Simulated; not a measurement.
# B2Tm, PBE: a self-consistent calculation at fixed positions

Program: an electronic-structure code (development build), plane waves with its own PAW datasets. The cell is strained, with displaced atoms. It was generated, and needn't be a real material.

## Input

Lengths are in Å, energies in eV and positions fractional. Keys for the starting density, mixing and convergence are left out.

```yaml
crystal:
  lattice:
    - [1.573288, 2.874479, -0.047046]
    - [-1.697711, 2.946314, -0.063635]
    - [0.019084, -0.073515, 3.668731]
  atoms:
    - { symbol: B, position: [0.322663, 0.32877, 0.492032] }
    - { symbol: B, position: [0.659833, 0.660599, 0.49195] }
    - { symbol: Tm, position: [0.983305, 0.996109, 0.002554] }
kpoints:
  mp_grid: { grid: [6, 6, 5], shift: [0.0, 0.0, 0.5] }
magnetization:
  spin_polarized: true
scf:
  occupations: { method: fermi_dirac, width: 0.1251 }
hamiltonian:
  pseudopotentials: { kind: paw }
  xc: pbe
basis:
  ecutwfc: 420
```

## Result

- Free energy: -13224.7037 eV per cell, -4408.2346 eV per atom (its zero depends on the PAW datasets)
- Energy extrapolated to zero smearing: -13224.5533 eV per cell
- Valence electrons: 29
- k-points at the start of the run: 92
- Spin: collinear
- Total spin moment of the cell: about 1.6 μB

Electrons near each atom are the smooth valence density's integral over a sphere (radii in Å: B 1.15, Tm 1.40). The spheres may overlap, only waves up to 11 Å⁻¹ are summed, and the values aren't ionic charges. The spin moments are the program's own, from other spheres that don't overlap.

| Atom | Electrons | Spin moment, μB |
|---|---|---|
| B 1 | 2.94 | 0.01 |
| B 2 | 2.94 | 0.01 |
| Tm 3 | 21.11 | 1.59 |

Long-wave Fourier components of the smooth valence density, as its integral over the cell times exp(-iG·r), in electrons:

| h k l | d, Å | Re | Im |
|---|---|---|---|
| 0 0 1 | 3.667 | 13.8 | -0.47 |
| 1 1 0 | 2.907 | 13.9 | 1.87 |
| 0 1 0 | 2.903 | 14.0 | 0.33 |
| 1 0 0 | 2.798 | 13.7 | 1.51 |
| 1 1 -1 | 2.322 | 13.9 | 1.93 |
| 0 1 -1 | 2.307 | 13.9 | 0.51 |
| 0 1 1 | 2.246 | 13.5 | 0.18 |
| 1 0 -1 | 2.236 | 13.4 | 1.53 |
| 1 1 1 | 2.236 | 13.4 | 1.55 |
| 1 0 1 | 2.213 | 13.3 | 1.20 |
| 0 0 2 | 1.833 | 11.0 | -0.27 |
| 1 2 0 | 1.699 | 9.80 | 1.51 |
| 2 1 0 | 1.636 | 9.06 | 2.14 |
| 1 -1 0 | 1.634 | 9.26 | 0.73 |

This state isn't known to be the ground state. An open f shell has many self-consistent states, and a run often ends in a higher one.
